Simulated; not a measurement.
# Cs4H4, r2SCAN: a self-consistent calculation at fixed positions

Program: an electronic-structure code (development build), plane waves with its own PAW datasets. The cell is disordered. It was generated, and needn't be a real material.

## Input

Lengths are in Å, energies in eV and positions fractional. Keys for the starting density, mixing and convergence are left out.

```yaml
crystal:
  lattice:
    - [6.423997, 0.521087, -0.61369]
    - [0.625604, 6.712449, -0.214995]
    - [-0.557573, -0.997953, 6.837858]
  atoms:
    - { symbol: Cs, position: [0.920711, 0.770158, 0.908447] }
    - { symbol: Cs, position: [0.458118, 0.394423, 0.746523] }
    - { symbol: Cs, position: [0.959049, 0.099209, 0.47009] }
    - { symbol: Cs, position: [0.496543, 0.724832, 0.308836] }
    - { symbol: H, position: [0.474084, 0.009663, 0.941507] }
    - { symbol: H, position: [0.907448, 0.311525, 0.861933] }
    - { symbol: H, position: [0.989836, 0.522814, 0.540683] }
    - { symbol: H, position: [0.53196, 0.290636, 0.239995] }
kpoints:
  mp_grid: { grid: [3, 3, 3], shift: [0.5, 0.0, 0.5] }
magnetization:
  spin_polarized: false
scf:
  occupations: { method: cold, width: 0.0456 }
  lower_state_search: "off"
hamiltonian:
  pseudopotentials: { kind: paw }
  xc: r2scan
basis:
  ecutwfc: 500
```

## Result

- Free energy: -22806.8780 eV per cell, -2850.8597 eV per atom (its zero depends on the PAW datasets)
- Energy extrapolated to zero smearing: -22806.8780 eV per cell
- Valence electrons: 40
- k-points at the start of the run: 14
- Spin: not polarised

Electrons near each atom are the smooth valence density's integral over a sphere (radii in Å: Cs 1.40, H 0.66). The spheres may overlap, only waves up to 11 Å⁻¹ are summed, and the values aren't ionic charges.

| Atom | Electrons |
|---|---|
| Cs 1 | 6.68 |
| Cs 2 | 6.68 |
| Cs 3 | 6.68 |
| Cs 4 | 6.67 |
| H 5 | 0.55 |
| H 6 | 0.60 |
| H 7 | 0.59 |
| H 8 | 0.57 |

Long-wave Fourier components of the smooth valence density, as its integral over the cell times exp(-iG·r), in electrons:

| h k l | d, Å | Re | Im |
|---|---|---|---|
| 0 0 1 | 6.731 | -2.76 | 3.43 |
| 0 1 0 | 6.561 | -0.83 | 3.01 |
| 1 0 0 | 6.294 | -0.91 | 3.75 |
| 0 1 -1 | 5.110 | -6.41 | 9.28 |
| 1 0 -1 | 5.009 | -0.60 | -2.10 |
| 1 1 0 | 4.916 | 6.11 | 2.05 |
| 1 1 -1 | 4.518 | 3.49 | 7.42 |
| 0 1 1 | 4.372 | 2.85 | 0.85 |
| 1 0 1 | 4.273 | -0.63 | 3.96 |
| 1 -1 0 | 4.242 | 8.30 | 1.86 |
| 1 -1 -1 | 3.599 | -7.75 | -9.57 |
| 1 1 1 | 3.582 | -12.6 | 4.47 |
| 1 -1 1 | 3.579 | 5.05 | -4.04 |
| 0 0 2 | 3.366 | -1.10 | 8.19 |

This state isn't known to be the ground state.
